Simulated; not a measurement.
# C2H5, a composed functional: a self-consistent calculation at fixed positions

Program: an electronic-structure code (development build), plane waves with its own PAW datasets. The system is an isolated atom, molecule or cluster in a periodic box.

## Input

Lengths are in Å, energies in eV and positions fractional. Keys for the starting density, mixing and convergence are left out.

```yaml
crystal:
  lattice:
    - [11.281959, 0.0, 0.0]
    - [0.0, 10.41753, 0.0]
    - [0.0, 0.0, 10.975821]
  atoms:
    - { symbol: C, position: [0.529123561, 0.518490026, 0.538943613], spin: 0.0 }
    - { symbol: C, position: [0.466313838, 0.469500381, 0.426692705], spin: 1.0 }
    - { symbol: H, position: [0.492934344, 0.609784954, 0.565016705], spin: 0.0 }
    - { symbol: H, position: [0.622784101, 0.53202169, 0.518247969], spin: 0.0 }
    - { symbol: H, position: [0.522937695, 0.453464174, 0.611066673], spin: 0.0 }
    - { symbol: H, position: [0.510631517, 0.390215046, 0.388933327], spin: 0.0 }
    - { symbol: H, position: [0.377215899, 0.439981663, 0.45247948], spin: 0.0 }
kpoints:
  mp_grid: { grid: [1, 1, 1], shift: [0, 0, 0] }
magnetization:
  spin_polarized: true
scf:
  occupations: { method: fermi_dirac, width: 0.0651 }
hamiltonian:
  pseudopotentials: { kind: paw }
  xc:
    exchange: hjs_pbesol
    correlation: pbesol
    exx: { coeff: 0.338, omega: 0.266 }
basis:
  ecutwfc: 420
```

## Result

- Free energy: -574.8181 eV per cell, -82.1169 eV per atom (its zero depends on the PAW datasets)
- Valence electrons: 13
- k-points at the start of the run: 1
- Spin: collinear
- Total spin moment of the cell: about 1.0 μB

Electrons near each atom are the smooth valence density's integral over a sphere (radii in Å: C 1.06, H 0.66). The spheres may overlap, only waves up to 11 Å⁻¹ are summed, and the values aren't ionic charges. The spin moments are the program's own, from other spheres that don't overlap.

| Atom | Electrons | Spin moment, μB |
|---|---|---|
| C 1 | 4.73 | 0.00 |
| C 2 | 4.29 | 0.16 |
| H 3 | 0.90 | 0.01 |
| H 4 | 0.88 | 0.00 |
| H 5 | 0.93 | 0.02 |
| H 6 | 0.93 | 0.00 |
| H 7 | 0.88 | 0.00 |

Long-wave Fourier components of the smooth valence density, as its integral over the cell times exp(-iG·r), in electrons:

| h k l | d, Å | Re | Im |
|---|---|---|---|
| 1 0 0 | 11.282 | -11.8 | 0.04 |
| 0 0 1 | 10.976 | -11.4 | -0.62 |
| 0 1 0 | 10.418 | -11.8 | -0.68 |
| 1 0 1 | 7.867 | 9.52 | 0.43 |
| 1 0 -1 | 7.867 | 11.2 | -0.62 |
| 1 1 0 | 7.654 | 10.3 | 0.54 |
| 1 -1 0 | 7.654 | 11.3 | -0.68 |
| 0 1 1 | 7.556 | 9.43 | 0.96 |
| 0 1 -1 | 7.556 | 11.4 | -0.07 |
| 1 1 1 | 6.278 | -7.30 | -0.59 |
| 1 1 -1 | 6.278 | -10.7 | 0.06 |
| 1 -1 1 | 6.278 | -10.0 | -0.03 |
| 1 -1 -1 | 6.278 | -9.79 | 1.05 |
| 2 0 0 | 5.641 | 9.02 | -0.10 |

This state isn't known to be the ground state.
